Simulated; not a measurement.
# Cs3Se2O8H, PBE: a self-consistent calculation at fixed positions

Program: an electronic-structure code (development build), plane waves with its own PAW datasets. The cell is strained, with displaced atoms. It was generated, and needn't be a real material.

## Input

Lengths are in Å, energies in eV and positions fractional. Keys for the starting density, mixing and convergence are left out.

```yaml
crystal:
  lattice:
    - [5.421776, 3.167946, -0.021621]
    - [5.451694, -3.219008, 0.004354]
    - [3.220809, 0.016694, -7.816051]
  atoms:
    - { symbol: Cs, position: [0.998814, 0.998499, 0.996551] }
    - { symbol: Cs, position: [0.19646, 0.198786, 0.392491] }
    - { symbol: Cs, position: [0.803711, 0.796682, 0.608763] }
    - { symbol: Se, position: [0.432195, 0.422781, 0.766488] }
    - { symbol: Se, position: [0.575174, 0.570803, 0.233631] }
    - { symbol: O, position: [0.707328, 0.272424, 0.305879] }
    - { symbol: O, position: [0.726743, 0.303644, 0.693118] }
    - { symbol: O, position: [0.297379, 0.725892, 0.690909] }
    - { symbol: O, position: [0.280274, 0.69339, 0.309183] }
    - { symbol: O, position: [0.384794, 0.393612, 0.984705] }
    - { symbol: O, position: [0.606391, 0.609324, 0.023672] }
    - { symbol: O, position: [0.282474, 0.29347, 0.733777] }
    - { symbol: O, position: [0.713985, 0.706833, 0.263103] }
    - { symbol: H, position: [0.503801, 0.493427, 0.001439] }
kpoints:
  mp_grid: { grid: [4, 4, 3], shift: [0.0, 0.0, 0.0] }
magnetization:
  spin_polarized: false
scf:
  occupations: { method: fermi_dirac }
  lower_state_search: "off"
hamiltonian:
  pseudopotentials: { kind: paw }
  xc: pbe
basis:
  ecutwfc: 420
```

## Result

- Free energy: -32503.4744 eV per cell, -2321.6767 eV per atom (its zero depends on the PAW datasets)
- Energy extrapolated to zero smearing: -32503.4744 eV per cell
- Valence electrons: 108
- k-points at the start of the run: 26
- Spin: not polarised

Electrons near each atom are the smooth valence density's integral over a sphere (radii in Å: Cs 1.40, Se 1.40, O 0.95, H 0.66). The spheres may overlap, only waves up to 11 Å⁻¹ are summed, and the values aren't ionic charges.

| Atom | Electrons |
|---|---|
| Cs 1 | 6.70 |
| Cs 2 | 6.70 |
| Cs 3 | 6.69 |
| Se 4 | 18.14 |
| Se 5 | 18.61 |
| O 6 | 5.78 |
| O 7 | 5.82 |
| O 8 | 5.74 |
| O 9 | 5.83 |
| O 10 | 5.77 |
| O 11 | 5.83 |
| O 12 | 5.75 |
| O 13 | 5.82 |
| H 14 | 0.73 |

Long-wave Fourier components of the smooth valence density, as its integral over the cell times exp(-iG·r), in electrons:

| h k l | d, Å | Re | Im |
|---|---|---|---|
| 0 0 1 | 7.811 | 1.93 | -0.16 |
| 0 1 0 | 5.419 | -32.2 | -0.33 |
| 1 0 0 | 5.361 | -30.8 | 0.43 |
| 1 1 1 | 5.232 | -17.8 | 0.26 |
| 1 1 0 | 5.023 | 27.7 | -0.37 |
| 0 1 1 | 4.937 | 9.38 | 0.49 |
| 1 0 1 | 4.932 | 9.24 | 0.48 |
| 0 1 -1 | 4.087 | -21.8 | -0.53 |
| 1 0 -1 | 4.040 | -22.2 | -0.17 |
| 0 0 2 | 3.905 | -32.0 | -0.56 |
| 1 1 2 | 3.887 | -17.2 | 0.83 |
| 1 1 -1 | 3.639 | 31.5 | 0.35 |
| 1 0 2 | 3.531 | 31.7 | -0.51 |
| 0 1 2 | 3.518 | 32.2 | 1.25 |

This state isn't known to be the ground state.
